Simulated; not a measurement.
# Na2In6P6, r2SCAN: a self-consistent calculation at fixed positions

Program: an electronic-structure code (development build), plane waves with its own PAW datasets. The cell is a known structure type with other elements put in, then strained and with its atoms displaced. It was generated, and needn't be a real material.

## Input

Lengths are in Å, energies in eV and positions fractional. Keys for the starting density, mixing and convergence are left out.

```yaml
crystal:
  lattice:
    - [3.817451, 0.018449, -0.002518]
    - [0.042755, 8.913024, 0.016168]
    - [-0.007172, 0.01987, 10.824928]
  atoms:
    - { symbol: Na, position: [0.984763, 0.358634, 0.001192] }
    - { symbol: Na, position: [0.955891, 0.667526, 0.476956] }
    - { symbol: In, position: [0.483167, 0.187716, 0.418722] }
    - { symbol: In, position: [0.473235, 0.849236, 0.910678] }
    - { symbol: In, position: [0.012905, 0.7153, 0.219519] }
    - { symbol: In, position: [0.001901, 0.302684, 0.734725] }
    - { symbol: In, position: [0.956474, 0.045652, 0.162324] }
    - { symbol: In, position: [0.993653, 0.98967, 0.643338] }
    - { symbol: P, position: [0.988613, 0.222146, 0.285891] }
    - { symbol: P, position: [0.020738, 0.748527, 0.788357] }
    - { symbol: P, position: [0.526981, 0.055001, 0.992861] }
    - { symbol: P, position: [0.557311, 0.932261, 0.509603] }
    - { symbol: P, position: [0.493763, 0.625907, 0.081086] }
    - { symbol: P, position: [0.516286, 0.39738, 0.576788] }
kpoints:
  mp_grid: { grid: [5, 2, 2], shift: [0.5, 0.0, 0.5] }
magnetization:
  spin_polarized: false
scf:
  occupations: { method: fermi_dirac }
  lower_state_search: "off"
hamiltonian:
  pseudopotentials: { kind: paw }
  xc: r2scan
basis:
  ecutwfc: 500
```

## Result

- Free energy: -41199.1917 eV per cell, -2942.7994 eV per atom (its zero depends on the PAW datasets)
- Energy extrapolated to zero smearing: -41199.0695 eV per cell
- Valence electrons: 126
- k-points at the start of the run: 10
- Spin: not polarised

Electrons near each atom are the smooth valence density's integral over a sphere (radii in Å: Na 1.40, In 1.40, P 1.39). The spheres may overlap, only waves up to 11 Å⁻¹ are summed, and the values aren't ionic charges.

| Atom | Electrons |
|---|---|
| Na 1 | 8.20 |
| Na 2 | 8.24 |
| In 3 | 11.73 |
| In 4 | 11.98 |
| In 5 | 11.47 |
| In 6 | 11.37 |
| In 7 | 11.85 |
| In 8 | 11.64 |
| P 9 | 5.04 |
| P 10 | 4.42 |
| P 11 | 4.89 |
| P 12 | 4.66 |
| P 13 | 4.39 |
| P 14 | 4.34 |

Long-wave Fourier components of the smooth valence density, as its integral over the cell times exp(-iG·r), in electrons:

| h k l | d, Å | Re | Im |
|---|---|---|---|
| 0 0 1 | 10.825 | -0.27 | -1.08 |
| 0 1 0 | 8.913 | 21.3 | -1.89 |
| 0 1 1 | 6.893 | 3.29 | 8.16 |
| 0 1 -1 | 6.868 | -4.16 | 8.31 |
| 0 0 2 | 5.412 | 2.89 | -8.16 |
| 0 1 2 | 4.634 | -3.26 | -3.93 |
| 0 1 -2 | 4.619 | -1.51 | 5.65 |
| 0 2 0 | 4.456 | -14.9 | 0.15 |
| 0 2 1 | 4.126 | -25.1 | 17.2 |
| 0 2 -1 | 4.115 | 29.8 | 8.67 |
| 1 0 0 | 3.817 | 26.6 | 3.63 |
| 0 0 3 | 3.608 | -3.93 | -0.30 |
| 1 0 -1 | 3.602 | -1.67 | 0.08 |
| 1 0 1 | 3.599 | 2.36 | -3.50 |

This state isn't known to be the ground state.
